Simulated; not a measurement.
# Ce2Rh2Si4, r2SCAN: a self-consistent calculation at fixed positions

Program: an electronic-structure code (development build), plane waves with its own PAW datasets. The cell is a known structure type with other elements put in, then strained and with its atoms displaced. It was generated, and needn't be a real material.

## Input

Lengths are in Å, energies in eV and positions fractional. Keys for the starting density, mixing and convergence are left out.

```yaml
crystal:
  lattice:
    - [4.084183, -0.025161, 0.004253]
    - [2.09114, -8.392223, 0.11449]
    - [-0.004204, 0.056968, -4.104922]
  atoms:
    - { symbol: Ce, position: [0.074469, 0.786781, 0.760332] }
    - { symbol: Ce, position: [0.899689, 0.211548, 0.248172] }
    - { symbol: Rh, position: [0.319727, 0.373083, 0.760498] }
    - { symbol: Rh, position: [0.676865, 0.636415, 0.247193] }
    - { symbol: Si, position: [0.732124, 0.500195, 0.757656] }
    - { symbol: Si, position: [0.203703, 0.514723, 0.281749] }
    - { symbol: Si, position: [0.418998, 0.094499, 0.732773] }
    - { symbol: Si, position: [0.573809, 0.899946, 0.246966] }
kpoints:
  mp_grid: { grid: [5, 2, 5], shift: [0.5, 0.0, 0.5] }
magnetization:
  spin_polarized: false
scf:
  occupations: { method: fermi_dirac }
  lower_state_search: standard
hamiltonian:
  pseudopotentials: { kind: paw }
  xc: r2scan
basis:
  ecutwfc: 500
```

## Result

- Free energy: -28572.8027 eV per cell, -3571.6003 eV per atom (its zero depends on the PAW datasets)
- Energy extrapolated to zero smearing: -28572.6734 eV per cell
- Valence electrons: 74
- k-points at the start of the run: 26
- Spin: not polarised

Electrons near each atom are the smooth valence density's integral over a sphere (radii in Å: Ce 1.40, Rh 1.40, Si 1.40). The spheres may overlap, only waves up to 11 Å⁻¹ are summed, and the values aren't ionic charges.

| Atom | Electrons |
|---|---|
| Ce 1 | 9.38 |
| Ce 2 | 9.33 |
| Rh 3 | 16.91 |
| Rh 4 | 17.07 |
| Si 5 | 4.11 |
| Si 6 | 4.15 |
| Si 7 | 3.50 |
| Si 8 | 3.65 |

Long-wave Fourier components of the smooth valence density, as its integral over the cell times exp(-iG·r), in electrons:

| h k l | d, Å | Re | Im |
|---|---|---|---|
| 0 1 0 | 8.377 | -17.9 | 1.09 |
| 0 2 0 | 4.188 | -9.25 | -0.35 |
| 0 0 1 | 4.104 | 1.13 | 0.01 |
| 1 1 0 | 3.979 | -4.22 | 0.85 |
| 1 0 0 | 3.957 | -2.95 | 0.80 |
| 0 1 -1 | 3.726 | -9.11 | 0.63 |
| 0 1 1 | 3.646 | 8.17 | -0.61 |
| 1 2 0 | 3.316 | 14.1 | -1.72 |
| 1 -1 0 | 3.278 | 17.4 | 0.54 |
| 0 2 -1 | 2.972 | 22.8 | -0.56 |
| 0 2 1 | 2.892 | -23.3 | 2.08 |
| 1 1 -1 | 2.868 | 23.4 | 0.17 |
| 1 0 1 | 2.855 | 21.8 | -0.06 |
| 1 1 1 | 2.845 | -23.1 | 0.59 |

This state isn't known to be the ground state.
